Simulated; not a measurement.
# Re4O8, PBE: a self-consistent calculation at fixed positions

Program: an electronic-structure code (development build), plane waves with its own PAW datasets. The cell matches entry 9009092 of the Crystallography Open Database, at 1.042 times its volume per atom.

## Input

Lengths are in Å, energies in eV and positions fractional. Keys for the starting density, mixing and convergence are left out.

```yaml
crystal:
  lattice:
    - [4.875233, 0.0, 0.0]
    - [0.0, 5.720547, 0.0]
    - [0.0, 0.0, 4.663676]
  atoms:
    - { symbol: Re, position: [0.0, 0.11, 0.25] }
    - { symbol: Re, position: [0.5, 0.39, 0.75] }
    - { symbol: Re, position: [0.0, 0.89, 0.75] }
    - { symbol: Re, position: [0.5, 0.61, 0.25] }
    - { symbol: O, position: [0.25, 0.36, 0.125] }
    - { symbol: O, position: [0.25, 0.14, 0.625] }
    - { symbol: O, position: [0.75, 0.14, 0.875] }
    - { symbol: O, position: [0.75, 0.36, 0.375] }
    - { symbol: O, position: [0.75, 0.64, 0.875] }
    - { symbol: O, position: [0.75, 0.86, 0.375] }
    - { symbol: O, position: [0.25, 0.86, 0.125] }
    - { symbol: O, position: [0.25, 0.64, 0.625] }
kpoints:
  mp_grid: { grid: [4, 3, 4], shift: [0.0, 0.5, 0.0] }
magnetization:
  spin_polarized: false
scf:
  occupations: { method: fermi_dirac }
  lower_state_search: "off"
hamiltonian:
  pseudopotentials: { kind: paw }
  xc: pbe
basis:
  ecutwfc: 420
```

## Result

- Free energy: -48008.5924 eV per cell, -4000.7160 eV per atom (its zero depends on the PAW datasets)
- Energy extrapolated to zero smearing: -48008.5376 eV per cell
- Valence electrons: 108
- k-points at the start of the run: 18
- Spin: not polarised

Electrons near each atom are the smooth valence density's integral over a sphere (radii in Å: Re 1.40, O 0.95). The spheres may overlap, only waves up to 11 Å⁻¹ are summed, and the values aren't ionic charges.

| Atom | Electrons |
|---|---|
| Re 1 | 14.27 |
| Re 2 | 14.27 |
| Re 3 | 14.27 |
| Re 4 | 14.27 |
| O 5 | 5.79 |
| O 6 | 5.79 |
| O 7 | 5.79 |
| O 8 | 5.79 |
| O 9 | 5.79 |
| O 10 | 5.79 |
| O 11 | 5.79 |
| O 12 | 5.79 |

Long-wave Fourier components of the smooth valence density, as its integral over the cell times exp(-iG·r), in electrons:

| h k l | d, Å | Re | Im |
|---|---|---|---|
| 1 1 0 | 3.711 | 30.1 | 0.00 |
| 1 -1 0 | 3.711 | 30.1 | 0.00 |
| 1 1 1 | 2.904 | -19.8 | 0.00 |
| 1 1 -1 | 2.904 | 19.8 | 0.00 |
| 1 -1 1 | 2.904 | 19.8 | 0.00 |
| 1 -1 -1 | 2.904 | -19.8 | 0.00 |
| 0 2 0 | 2.860 | -0.33 | 0.00 |
| 0 2 1 | 2.438 | -3.85 | 0.00 |
| 0 2 -1 | 2.438 | 3.85 | 0.00 |
| 2 0 0 | 2.438 | -4.52 | 0.00 |
| 0 0 2 | 2.332 | -23.4 | 0.00 |
| 1 2 1 | 2.181 | 18.5 | 0.00 |
| 1 2 -1 | 2.181 | 18.5 | 0.00 |
| 1 -2 1 | 2.181 | -18.5 | 0.00 |

This state isn't known to be the ground state.
